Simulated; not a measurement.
# B2Tb, PBE: a self-consistent calculation at fixed positions

Program: an electronic-structure code (development build), plane waves with its own PAW datasets. The cell is strained, with displaced atoms. It was generated, and needn't be a real material.

## Input

Lengths are in Å, energies in eV and positions fractional. Keys for the starting density, mixing and convergence are left out.

```yaml
crystal:
  lattice:
    - [3.304751, 0.004179, 0.043025]
    - [-1.648757, 2.862957, -0.052028]
    - [0.050758, -0.041571, 3.932249]
  atoms:
    - { symbol: B, position: [0.323256, 0.66126, 0.509369] }
    - { symbol: B, position: [0.659616, 0.315284, 0.491487] }
    - { symbol: Tb, position: [0.991334, 0.023845, 0.963518] }
kpoints:
  mp_grid: { grid: [6, 6, 5], shift: [0.5, 0.0, 0.0] }
magnetization:
  spin_polarized: false
scf:
  occupations: { method: fermi_dirac }
  lower_state_search: "off"
hamiltonian:
  pseudopotentials: { kind: paw }
  xc: pbe
basis:
  ecutwfc: 420
```

## Result

- Free energy: -10251.7929 eV per cell, -3417.2643 eV per atom (its zero depends on the PAW datasets)
- Energy extrapolated to zero smearing: -10251.4477 eV per cell
- Valence electrons: 25
- k-points at the start of the run: 90
- Spin: not polarised

Electrons near each atom are the smooth valence density's integral over a sphere (radii in Å: B 1.15, Tb 1.40). The spheres may overlap, only waves up to 11 Å⁻¹ are summed, and the values aren't ionic charges.

| Atom | Electrons |
|---|---|
| B 1 | 2.91 |
| B 2 | 2.90 |
| Tb 3 | 17.08 |

Long-wave Fourier components of the smooth valence density, as the integral over the cell of the density times exp(-iG·r), in electrons:

| h k l | d, Å | Re | Im |
|---|---|---|---|
| 0 0 1 | 3.931 | 9.64 | 3.21 |
| 1 0 0 | 2.866 | 9.90 | 0.54 |
| 0 1 0 | 2.865 | 9.86 | -1.77 |
| 1 -1 0 | 2.858 | 9.52 | 2.31 |
| 1 -1 1 | 2.349 | 9.26 | 3.85 |
| 0 1 -1 | 2.339 | 9.45 | -3.32 |
| 1 0 1 | 2.329 | 9.73 | 2.60 |
| 1 0 -1 | 2.303 | 9.64 | -1.52 |
| 0 1 1 | 2.292 | 9.65 | 0.75 |
| 1 -1 -1 | 2.276 | 9.88 | -0.23 |
| 0 0 2 | 1.965 | 7.46 | 3.26 |
| 1 1 0 | 1.655 | 5.84 | -0.51 |
| 2 -1 0 | 1.652 | 5.68 | 1.45 |
| 1 -2 0 | 1.651 | 5.50 | 1.93 |

This state isn't known to be the ground state. Spin polarisation was switched off, and a magnetic state may lie much lower.
